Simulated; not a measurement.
# Pt3Pb, r2SCAN0: a self-consistent calculation at fixed positions

Program: an electronic-structure code (development build), plane waves with its own PAW datasets. The cell matches entry 1523554 of the Crystallography Open Database, at 1.024 times its volume per atom.

## Input

Lengths are in Å, energies in eV and positions fractional. Keys for the starting density, mixing and convergence are left out.

```yaml
crystal:
  lattice:
    - [4.090929, 0.0, 0.0]
    - [0.0, 4.090929, 0.0]
    - [0.0, 0.0, 4.090929]
  atoms:
    - { symbol: Pt, position: [0.0, 0.5, 0.5] }
    - { symbol: Pt, position: [0.5, 0.0, 0.5] }
    - { symbol: Pt, position: [0.5, 0.5, 0.0] }
    - { symbol: Pb, position: [0.0, 0.0, 0.0] }
kpoints:
  mp_grid: { grid: [3, 3, 3], shift: [0, 0, 0] }
magnetization:
  spin_polarized: false
scf:
  occupations: { method: fermi_dirac }
hamiltonian:
  pseudopotentials: { kind: paw }
  xc: r2scan0
basis:
  ecutwfc: 500
```

## Result

The hybrid ran on the mesh above. Its free energy and density were then corrected to a 5×5×5 mesh, by adding the change that an r2SCAN run showed between the two meshes.

- Free energy: -49518.8104 eV per cell, -12379.7026 eV per atom (its zero depends on the PAW datasets)
- Valence electrons: 68
- k-points at the start of the run: 4
- Spin: not polarised

Electrons near each atom are the smooth valence density's integral over a sphere (radii in Å: Pt 1.40, Pb 1.40). The spheres may overlap, only waves up to 11 Å⁻¹ are summed, and the values aren't ionic charges.

| Atom | Electrons |
|---|---|
| Pt 1 | 17.03 |
| Pt 2 | 17.03 |
| Pt 3 | 17.03 |
| Pb 4 | 12.11 |

Long-wave Fourier components of the smooth valence density, as its integral over the cell times exp(-iG·r), in electrons:

| h k l | d, Å | Re | Im |
|---|---|---|---|
| 0 0 1 | 4.091 | -3.99 | 0.00 |
| 0 1 0 | 4.091 | -3.99 | 0.00 |
| 1 0 0 | 4.091 | -3.99 | 0.00 |
| 0 1 1 | 2.893 | -3.35 | 0.00 |
| 0 1 -1 | 2.893 | -3.35 | 0.00 |
| 1 0 1 | 2.893 | -3.35 | 0.00 |
| 1 0 -1 | 2.893 | -3.35 | 0.00 |
| 1 1 0 | 2.893 | -3.35 | 0.00 |
| 1 -1 0 | 2.893 | -3.35 | 0.00 |
| 1 1 1 | 2.362 | 30.4 | 0.00 |
| 1 1 -1 | 2.362 | 30.4 | 0.00 |
| 1 -1 1 | 2.362 | 30.4 | 0.00 |
| 1 -1 -1 | 2.362 | 30.4 | 0.00 |
| 0 0 2 | 2.046 | 24.4 | 0.00 |

This state isn't known to be the ground state.
